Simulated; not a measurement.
# Mn2Ce6, a composed functional: a self-consistent calculation at fixed positions

Program: an electronic-structure code (development build), plane waves with its own PAW datasets. The cell is a known structure type with other elements put in, at an estimated volume. It was generated, and needn't be a real material.

## Input

Lengths are in Å, energies in eV and positions fractional. Keys for the starting density, mixing and convergence are left out.

```yaml
crystal:
  lattice:
    - [7.07485355, 0.0, 0.0]
    - [-3.53742627, 6.12700614, 0.0]
    - [0.0, 0.0, 5.47565348]
  atoms:
    - { symbol: Mn, position: [0.3333, 0.6667, 0.25] }
    - { symbol: Mn, position: [0.6666, 0.3333, 0.75] }
    - { symbol: Ce, position: [0.8238, 0.6476, 0.25] }
    - { symbol: Ce, position: [0.1762, 0.8238, 0.75] }
    - { symbol: Ce, position: [0.3524, 0.1762, 0.25] }
    - { symbol: Ce, position: [0.1762, 0.3524, 0.75] }
    - { symbol: Ce, position: [0.8238, 0.1762, 0.25] }
    - { symbol: Ce, position: [0.6476, 0.8238, 0.75] }
kpoints:
  mp_grid: { grid: [3, 3, 4], shift: [0.0, 0.0, 0.0] }
magnetization:
  spin_polarized: false
scf:
  occupations: { method: methfessel_paxton, width: 0.2082 }
  lower_state_search: "off"
hamiltonian:
  pseudopotentials: { kind: paw }
  xc: { exchange: slater, correlation: lda }
basis:
  ecutwfc: 420
```

## Result

- Free energy: -46060.7840 eV per cell, -5757.5980 eV per atom (its zero depends on the PAW datasets)
- Energy extrapolated to zero smearing: -46060.8086 eV per cell
- Valence electrons: 102
- k-points at the start of the run: 12
- Spin: not polarised

Electrons near each atom are the smooth valence density's integral over a sphere (radii in Å: Mn 1.40, Ce 1.40). The spheres may overlap, only waves up to 11 Å⁻¹ are summed, and the values aren't ionic charges.

| Atom | Electrons |
|---|---|
| Mn 1 | 14.06 |
| Mn 2 | 14.06 |
| Ce 3 | 9.37 |
| Ce 4 | 9.37 |
| Ce 5 | 9.37 |
| Ce 6 | 9.37 |
| Ce 7 | 9.37 |
| Ce 8 | 9.37 |

Long-wave Fourier components of the smooth valence density, as its integral over the cell times exp(-iG·r), in electrons:

| h k l | d, Å | Re | Im |
|---|---|---|---|
| 0 1 0 | 6.127 | -8.22 | 0.00 |
| 1 0 0 | 6.127 | -8.22 | 0.00 |
| 1 -1 0 | 6.127 | -8.22 | 0.00 |
| 0 1 1 | 4.083 | 7.46 | 0.00 |
| 0 1 -1 | 4.083 | -7.46 | 0.00 |
| 1 0 1 | 4.083 | -7.46 | -0.01 |
| 1 0 -1 | 4.083 | 7.46 | 0.01 |
| 1 -1 1 | 4.083 | 7.46 | 0.01 |
| 1 -1 -1 | 4.083 | -7.46 | -0.01 |
| 1 1 0 | 3.537 | 11.6 | 0.01 |
| 1 -2 0 | 3.537 | 11.6 | 0.01 |
| 2 -1 0 | 3.537 | 11.6 | 0.01 |
| 0 2 0 | 3.063 | -24.4 | 0.00 |
| 2 0 0 | 3.063 | -24.4 | -0.01 |

This state isn't known to be the ground state.
